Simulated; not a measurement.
# Ir4As2, PBE: a self-consistent calculation at fixed positions

Program: an electronic-structure code (development build), plane waves with its own PAW datasets. The cell is a known structure type with other elements put in, at an estimated volume. It was generated, and needn't be a real material.

## Input

Lengths are in Å, energies in eV and positions fractional. Keys for the starting density, mixing and convergence are left out.

```yaml
crystal:
  lattice:
    - [0.0, 4.080044, 0.0]
    - [4.080044, 0.0, 0.0]
    - [2.040022, 2.040022, -6.903466]
  atoms:
    - { symbol: Ir, position: [0.5, 0.0, 0.0] }
    - { symbol: Ir, position: [0.0, 0.5, 0.0] }
    - { symbol: Ir, position: [0.325, 0.325, 0.35] }
    - { symbol: Ir, position: [0.675, 0.675, 0.65] }
    - { symbol: As, position: [0.136, 0.136, 0.728] }
    - { symbol: As, position: [0.864, 0.864, 0.272] }
kpoints:
  mp_grid: { grid: [5, 5, 3], shift: [0.5, 0.5, 0.0] }
magnetization:
  spin_polarized: false
scf:
  occupations: { method: fermi_dirac, width: 0.1304 }
  lower_state_search: "off"
hamiltonian:
  pseudopotentials: { kind: paw }
  xc: pbe
basis:
  ecutwfc: 420
```

## Result

- Free energy: -57449.2727 eV per cell, -9574.8788 eV per atom (its zero depends on the PAW datasets)
- Energy extrapolated to zero smearing: -57449.0514 eV per cell
- Valence electrons: 98
- k-points at the start of the run: 24
- Spin: not polarised

Electrons near each atom are the smooth valence density's integral over a sphere (radii in Å: Ir 1.40, As 1.40). The spheres may overlap, only waves up to 11 Å⁻¹ are summed, and the values aren't ionic charges.

| Atom | Electrons |
|---|---|
| Ir 1 | 15.71 |
| Ir 2 | 15.71 |
| Ir 3 | 15.56 |
| Ir 4 | 15.56 |
| As 5 | 13.91 |
| As 6 | 13.91 |

Long-wave Fourier components of the smooth valence density, as its integral over the cell times exp(-iG·r), in electrons:

| h k l | d, Å | Re | Im |
|---|---|---|---|
| 0 0 1 | 6.904 | 8.77 | 0.00 |
| 0 1 0 | 3.913 | 3.99 | 0.00 |
| 0 1 1 | 3.913 | 3.99 | 0.00 |
| 1 0 0 | 3.913 | 3.99 | 0.00 |
| 1 0 1 | 3.913 | 3.99 | 0.00 |
| 0 0 2 | 3.452 | -5.28 | 0.00 |
| 0 1 2 | 3.053 | 3.08 | 0.00 |
| 0 1 -1 | 3.053 | 3.08 | 0.00 |
| 1 0 2 | 3.053 | 3.08 | 0.00 |
| 1 0 -1 | 3.053 | 3.08 | 0.00 |
| 1 1 1 | 2.885 | 19.4 | 0.00 |
| 1 -1 0 | 2.885 | 19.4 | 0.00 |
| 1 1 0 | 2.662 | -30.1 | 0.00 |
| 1 1 2 | 2.662 | -30.1 | 0.00 |

This state isn't known to be the ground state.
